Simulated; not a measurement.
# Si3Be2O8, BLYP: a self-consistent calculation at fixed positions

Program: an electronic-structure code (development build), plane waves with its own PAW datasets. The cell is a known structure type with other elements put in, then strained and with its atoms displaced. It was generated, and needn't be a real material.

## Input

Lengths are in Å, energies in eV and positions fractional. Keys for the starting density, mixing and convergence are left out.

```yaml
crystal:
  lattice:
    - [5.095479, 0.068312, -0.000833]
    - [-2.488579, 4.320404, -0.016567]
    - [-2.529053, 1.393026, 6.400769]
  atoms:
    - { symbol: Si, position: [0.990081, 0.990787, 0.000892] }
    - { symbol: Si, position: [0.211019, 0.793121, 0.622882] }
    - { symbol: Si, position: [0.791158, 0.202743, 0.380722] }
    - { symbol: Be, position: [0.408489, 0.597679, 0.218353] }
    - { symbol: Be, position: [0.597264, 0.408047, 0.77943] }
    - { symbol: O, position: [0.7326, 0.279107, 0.697784] }
    - { symbol: O, position: [0.727265, 0.757607, 0.69592] }
    - { symbol: O, position: [0.247248, 0.274992, 0.697071] }
    - { symbol: O, position: [0.272306, 0.724403, 0.304001] }
    - { symbol: O, position: [0.76211, 0.728647, 0.30902] }
    - { symbol: O, position: [0.270219, 0.235174, 0.303961] }
    - { symbol: O, position: [0.332223, 0.670997, 0.988729] }
    - { symbol: O, position: [0.66448, 0.331331, 0.013321] }
kpoints:
  mp_grid: { grid: [4, 4, 3], shift: [0.5, 0.5, 0.5] }
magnetization:
  spin_polarized: false
scf:
  occupations: { method: fermi_dirac }
hamiltonian:
  pseudopotentials: { kind: paw }
  xc: blyp
basis:
  ecutwfc: 420
```

## Result

- Free energy: -6645.2177 eV per cell, -511.1706 eV per atom (its zero depends on the PAW datasets)
- Energy extrapolated to zero smearing: -6645.0073 eV per cell
- Valence electrons: 64
- k-points at the start of the run: 24
- Spin: not polarised

Electrons near each atom are the smooth valence density's integral over a sphere (radii in Å: Si 1.40, Be 1.31, O 0.95). The spheres may overlap, only waves up to 11 Å⁻¹ are summed, and the values aren't ionic charges.

| Atom | Electrons |
|---|---|
| Si 1 | 2.35 |
| Si 2 | 2.40 |
| Si 3 | 2.40 |
| Be 4 | 6.34 |
| Be 5 | 6.61 |
| O 6 | 5.57 |
| O 7 | 5.56 |
| O 8 | 5.55 |
| O 9 | 5.56 |
| O 10 | 5.55 |
| O 11 | 5.53 |
| O 12 | 5.55 |
| O 13 | 5.53 |

Long-wave Fourier components of the smooth valence density, as its integral over the cell times exp(-iG·r), in electrons:

| h k l | d, Å | Re | Im |
|---|---|---|---|
| 0 0 1 | 6.406 | -0.75 | 0.06 |
| 1 0 0 | 4.331 | -6.48 | 0.08 |
| 0 1 0 | 4.253 | -6.52 | 0.24 |
| 1 -1 -1 | 4.236 | -6.29 | -0.07 |
| 1 0 -1 | 4.044 | 4.05 | 0.05 |
| 1 -1 0 | 3.965 | 4.53 | -0.31 |
| 0 1 1 | 3.954 | 4.19 | -0.55 |
| 1 0 1 | 3.258 | -11.1 | -0.29 |
| 0 1 -1 | 3.238 | -10.7 | 0.30 |
| 1 -1 -2 | 3.217 | -10.2 | -0.04 |
| 0 0 2 | 3.203 | -12.5 | 0.19 |
| 1 0 -2 | 2.914 | -5.95 | -0.08 |
| 1 -1 1 | 2.884 | -5.74 | 0.10 |
| 0 1 2 | 2.870 | -5.95 | 0.56 |

This state isn't known to be the ground state.
